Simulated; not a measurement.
# H2Cs4O6, a composed functional: a self-consistent calculation at fixed positions

Program: an electronic-structure code (development build), plane waves with its own PAW datasets. The cell is a known structure type with other elements put in, then strained and with its atoms displaced. It was generated, and needn't be a real material.

## Input

Lengths are in Å, energies in eV and positions fractional. Keys for the starting density, mixing and convergence are left out.

```yaml
crystal:
  lattice:
    - [-0.018968, 6.171502, 0.029265]
    - [5.389591, -3.102202, -0.058244]
    - [0.058123, -0.033827, -7.155804]
  atoms:
    - { symbol: H, position: [0.351819, 0.696025, 0.646162] }
    - { symbol: H, position: [0.669651, 0.331598, 0.352902] }
    - { symbol: Cs, position: [0.676161, 0.331146, 0.886927] }
    - { symbol: Cs, position: [0.331625, 0.65569, 0.117297] }
    - { symbol: O, position: [0.777942, 0.536919, 0.534591] }
    - { symbol: O, position: [0.229329, 0.453231, 0.464422] }
    - { symbol: Cs, position: [0.001973, 0.997244, 0.504026] }
    - { symbol: Cs, position: [0.990164, 0.991384, 0.004953] }
    - { symbol: O, position: [0.184351, 0.796966, 0.774731] }
    - { symbol: O, position: [0.386788, 0.193895, 0.212903] }
    - { symbol: O, position: [0.81252, 0.200841, 0.232302] }
    - { symbol: O, position: [0.625942, 0.813915, 0.779286] }
kpoints:
  mp_grid: { grid: [4, 4, 3], shift: [0.0, 0.0, 0.0] }
magnetization:
  spin_polarized: false
scf:
  occupations: { method: cold, width: 0.052 }
  lower_state_search: "off"
hamiltonian:
  pseudopotentials: { kind: paw }
  xc: { exchange: { rpbe: 0.48, b88: 0.52 }, correlation: pbe }
basis:
  ecutwfc: 420
```

## Result

- Free energy: -26177.8231 eV per cell, -2181.4853 eV per atom (its zero depends on the PAW datasets)
- Energy extrapolated to zero smearing: -26177.8241 eV per cell
- Valence electrons: 74
- k-points at the start of the run: 26
- Spin: not polarised

Electrons near each atom are the smooth valence density's integral over a sphere (radii in Å: H 0.66, Cs 1.40, O 0.95). The spheres may overlap, only waves up to 11 Å⁻¹ are summed, and the values aren't ionic charges.

| Atom | Electrons |
|---|---|
| H 1 | 0.39 |
| H 2 | 0.39 |
| Cs 3 | 6.74 |
| Cs 4 | 6.74 |
| O 5 | 5.30 |
| O 6 | 5.29 |
| Cs 7 | 6.70 |
| Cs 8 | 6.77 |
| O 9 | 5.36 |
| O 10 | 5.36 |
| O 11 | 5.36 |
| O 12 | 5.38 |

Long-wave Fourier components of the smooth valence density, as its integral over the cell times exp(-iG·r), in electrons:

| h k l | d, Å | Re | Im |
|---|---|---|---|
| 0 0 1 | 7.155 | 2.30 | -0.18 |
| 0 1 0 | 5.380 | 1.88 | -0.18 |
| 1 -1 0 | 5.367 | 1.92 | 0.10 |
| 1 0 0 | 5.339 | 3.45 | 0.83 |
| 0 1 1 | 4.334 | -8.12 | 0.73 |
| 1 -1 -1 | 4.327 | -9.33 | 0.35 |
| 1 0 -1 | 4.279 | -1.03 | -0.24 |
| 1 0 1 | 4.279 | -10.6 | 0.70 |
| 0 1 -1 | 4.267 | 23.1 | -0.32 |
| 1 -1 1 | 4.260 | -0.50 | -0.26 |
| 0 0 2 | 3.577 | -0.88 | -0.45 |
| 1 -2 0 | 3.109 | 11.9 | -0.49 |
| 1 1 0 | 3.093 | 10.9 | 0.98 |
| 2 -1 0 | 3.086 | 5.93 | -0.86 |

This state isn't known to be the ground state.
